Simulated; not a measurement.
# CuCrS2, PBEsol: a self-consistent calculation at fixed positions

Program: an electronic-structure code (development build), plane waves with its own PAW datasets. The cell is a crystal's, with a point defect. It was generated, and needn't be a real material.

## Input

Lengths are in Å, energies in eV and positions fractional. Keys for the starting density, mixing and convergence are left out.

```yaml
crystal:
  lattice:
    - [1.776139, 3.032013, -0.015751]
    - [-1.787607, 3.038634, 0.014075]
    - [-1.837509, 1.013338, 6.32096]
  atoms:
    - { symbol: Cu, position: [0.23145, 0.506875, 0.786107] }
    - { symbol: Cr, position: [0.844405, 0.290082, 0.585356] }
    - { symbol: S, position: [0.148476, 0.721933, 0.392491] }
    - { symbol: S, position: [0.007725, 0.999591, 0.992627] }
kpoints:
  mp_grid: { grid: [6, 6, 3], shift: [0.0, 0.5, 0.0] }
magnetization:
  spin_polarized: false
scf:
  occupations: { method: fermi_dirac }
  lower_state_search: "off"
hamiltonian:
  pseudopotentials: { kind: paw }
  xc: pbesol
basis:
  ecutwfc: 420
```

## Result

- Free energy: -11707.3949 eV per cell, -2926.8487 eV per atom (its zero depends on the PAW datasets)
- Energy extrapolated to zero smearing: -11707.3323 eV per cell
- Valence electrons: 45
- k-points at the start of the run: 54
- Spin: not polarised

Electrons near each atom are the smooth valence density's integral over a sphere (radii in Å: Cu 1.40, Cr 1.40, S 1.32). The spheres may overlap, only waves up to 11 Å⁻¹ are summed, and the values aren't ionic charges.

| Atom | Electrons |
|---|---|
| Cu 1 | 18.89 |
| Cr 2 | 13.57 |
| S 3 | 5.37 |
| S 4 | 5.24 |

Long-wave Fourier components of the smooth valence density, as the integral over the cell of the density times exp(-iG·r), in electrons:

| h k l | d, Å | Re | Im |
|---|---|---|---|
| 0 0 1 | 6.306 | -5.71 | 20.8 |
| 0 0 2 | 3.153 | -5.30 | 1.01 |
| 0 1 1 | 3.045 | 7.35 | -9.00 |
| 1 0 0 | 3.021 | 11.0 | -8.84 |
| 1 1 0 | 2.997 | 9.40 | 9.19 |
| 1 0 -1 | 2.931 | -11.5 | -11.8 |
| 0 1 0 | 2.915 | -14.6 | -5.87 |
| 1 1 1 | 2.890 | -13.6 | 8.76 |
| 0 1 2 | 2.597 | 3.69 | -8.13 |
| 1 0 1 | 2.557 | 5.86 | -4.44 |
| 1 1 -1 | 2.555 | 4.87 | 5.96 |
| 1 0 -2 | 2.401 | -10.0 | 16.4 |
| 0 1 -1 | 2.371 | -3.63 | 18.6 |
| 1 1 2 | 2.367 | -6.66 | -17.8 |

This state isn't known to be the ground state. Spin polarisation was switched off, and a magnetic state may lie much lower.
